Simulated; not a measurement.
# GeSe4HoLi2, PBE +U: a self-consistent calculation at fixed positions

Program: an electronic-structure code (development build), plane waves with its own PAW datasets. The cell is a known structure type with other elements put in, at an estimated volume. It was generated, and needn't be a real material.

## Input

Lengths are in Å, energies in eV and positions fractional. Keys for the starting density, mixing and convergence are left out.

```yaml
crystal:
  lattice:
    - [-3.35602487, 3.35602487, 3.9762384]
    - [3.35602487, -3.35602487, 3.9762384]
    - [3.35602487, 3.35602487, -3.9762384]
  atoms:
    - { symbol: Ge, position: [0.5, 0.5, 0.0] }
    - { symbol: Se, position: [0.14205, 0.53335, 0.0] }
    - { symbol: Se, position: [0.46665, 0.46665, 0.6087] }
    - { symbol: Se, position: [0.53335, 0.14205, 0.0] }
    - { symbol: Se, position: [0.85795, 0.85795, 0.3913] }
    - { symbol: Ho, position: [0.0, 0.0, 0.0] }
    - { symbol: Li, position: [0.75, 0.25, 0.5] }
    - { symbol: Li, position: [0.25, 0.75, 0.5] }
kpoints:
  mp_grid: { grid: [4, 4, 4], shift: [0.0, 0.0, 0.0] }
magnetization:
  spin_polarized: true
scf:
  occupations: { method: fermi_dirac }
hamiltonian:
  pseudopotentials: { kind: paw }
  xc: pbe
  hubbard:
    projectors: all-electron-ortho-atomic
    sites: [{ species: Ho, l: f, u_eff: 6.81 }]
basis:
  ecutwfc: 420
```

## Result

- Free energy: -37907.6814 eV per cell, -4738.4602 eV per atom (its zero depends on the PAW datasets)
- Energy extrapolated to zero smearing: -37907.6812 eV per cell
- Valence electrons: 105
- k-points at the start of the run: 36 (the crystal's symmetry wasn't imposed)
- Spin: collinear
- Total spin moment of the cell: about 3.0 μB

Electrons near each atom are the smooth valence density's integral over a sphere (radii in Å: Ge 1.40, Se 1.40, Ho 1.40, Li 1.40). The spheres may overlap, only waves up to 11 Å⁻¹ are summed, and the values aren't ionic charges. The spin moments are the program's own, from other spheres that don't overlap.

| Atom | Electrons | Spin moment, μB |
|---|---|---|
| Ge 1 | 13.49 | 0.00 |
| Se 2 | 15.21 | 0.00 |
| Se 3 | 15.21 | 0.00 |
| Se 4 | 15.21 | 0.00 |
| Se 5 | 15.21 | 0.00 |
| Ho 6 | 18.91 | 3.01 |
| Li 7 | 2.85 | 0.00 |
| Li 8 | 2.85 | 0.00 |

Eigenvalues of the Hubbard occupation matrices (spin up; spin down):

- Ho 6 4f: 1.00 1.00 1.00 1.00 1.00 1.00 1.00; 0.00 0.00 0.00 0.99 0.99 0.99 1.00

Long-wave Fourier components of the smooth valence density, as its integral over the cell times exp(-iG·r), in electrons:

| h k l | d, Å | Re | Im |
|---|---|---|---|
| 0 1 0 | 5.129 | -4.12 | 0.00 |
| 0 1 -1 | 5.129 | -4.12 | 0.00 |
| 1 0 0 | 5.129 | -4.12 | 0.00 |
| 1 0 -1 | 5.129 | -4.12 | 0.00 |
| 0 0 1 | 4.746 | 30.2 | 0.00 |
| 1 -1 0 | 4.746 | 30.2 | 0.00 |
| 1 1 -1 | 3.976 | -0.39 | 0.00 |
| 1 -1 1 | 3.356 | -7.58 | 0.00 |
| 1 -1 -1 | 3.356 | -7.58 | 0.00 |
| 0 2 -1 | 3.048 | 25.1 | -35.0 |
| 1 1 0 | 3.048 | 25.1 | 35.1 |
| 1 1 -2 | 3.048 | 25.1 | 35.1 |
| 2 0 -1 | 3.048 | 25.1 | -35.0 |
| 0 1 1 | 2.808 | 9.57 | -21.3 |

This state isn't known to be the ground state. An open f shell has many self-consistent states, and a run often ends in a higher one.
